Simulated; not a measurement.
# Bi4Se4Te2, a composed functional: a self-consistent calculation at fixed positions

Program: an electronic-structure code (development build), plane waves with its own PAW datasets. The cell is a slab in vacuum. It was generated, and needn't be a real material.

## Input

Lengths are in Å, energies in eV and positions fractional. Keys for the starting density, mixing and convergence are left out.

```yaml
crystal:
  lattice:
    - [10.127959, 0.0, 0.0]
    - [0.923914, -4.067621, 0.0]
    - [0.0, 0.0, 23.45210919]
  atoms:
    - { symbol: Bi, position: [0.178936, 0.535583, 0.36244075] }
    - { symbol: Bi, position: [0.153151, 0.110898, 0.51743476] }
    - { symbol: Bi, position: [0.795834, 0.229478, 0.39574412] }
    - { symbol: Bi, position: [0.721898, 0.752169, 0.55309845] }
    - { symbol: Se, position: [0.595865, 0.403357, 0.48211416] }
    - { symbol: Se, position: [0.556056, 0.934921, 0.63755925] }
    - { symbol: Se, position: [0.3309, 0.024633, 0.41904484] }
    - { symbol: Se, position: [0.294178, 0.547836, 0.57478861] }
    - { symbol: Te, position: [0.940874, 0.651037, 0.45175315] }
    - { symbol: Te, position: [0.912875, 0.204652, 0.60943144] }
kpoints:
  mp_grid: { grid: [2, 5, 1], shift: [0.0, 0.0, 0.0] }
magnetization:
  spin_polarized: false
scf:
  occupations: { method: fermi_dirac }
  lower_state_search: "off"
hamiltonian:
  pseudopotentials: { kind: paw }
  xc: { exchange: { b88: 0.79, rpw86: 0.21 }, correlation: pbe }
efield:
  axis: 3
  dipole_correction: true
basis:
  ecutwfc: 420
```

## Result

- Free energy: -85752.6488 eV per cell, -8575.2649 eV per atom (its zero depends on the PAW datasets)
- Energy extrapolated to zero smearing: -85752.5515 eV per cell
- Valence electrons: 156
- k-points at the start of the run: 6
- Spin: not polarised

Electrons near each atom are the smooth valence density's integral over a sphere (radii in Å: Bi 1.40, Se 1.40, Te 1.40). The spheres may overlap, only waves up to 11 Å⁻¹ are summed, and the values aren't ionic charges.

| Atom | Electrons |
|---|---|
| Bi 1 | 12.72 |
| Bi 2 | 12.70 |
| Bi 3 | 12.80 |
| Bi 4 | 12.80 |
| Se 5 | 14.87 |
| Se 6 | 14.76 |
| Se 7 | 14.84 |
| Se 8 | 14.75 |
| Te 9 | 14.12 |
| Te 10 | 14.00 |

Long-wave Fourier components of the smooth valence density, as its integral over the cell times exp(-iG·r), in electrons:

| h k l | d, Å | Re | Im |
|---|---|---|---|
| 0 0 1 | 23.452 | -131 | 1.38 |
| 0 0 2 | 11.726 | 72.1 | -1.69 |
| 1 0 0 | 9.876 | 3.54 | 2.19 |
| 1 0 1 | 9.102 | -14.3 | -13.1 |
| 1 0 -1 | 9.102 | 7.30 | 8.21 |
| 0 0 3 | 7.817 | -9.77 | 0.26 |
| 1 0 2 | 7.554 | 15.4 | 15.5 |
| 1 0 -2 | 7.554 | -9.34 | -10.1 |
| 1 0 3 | 6.130 | -4.33 | -7.67 |
| 1 0 -3 | 6.130 | 1.77 | 2.97 |
| 0 0 4 | 5.863 | -27.6 | 2.54 |
| 1 0 4 | 5.042 | -12.1 | -3.31 |
| 1 0 -4 | 5.042 | 8.37 | 6.91 |
| 2 0 0 | 4.938 | -19.5 | -0.11 |

This state isn't known to be the ground state.
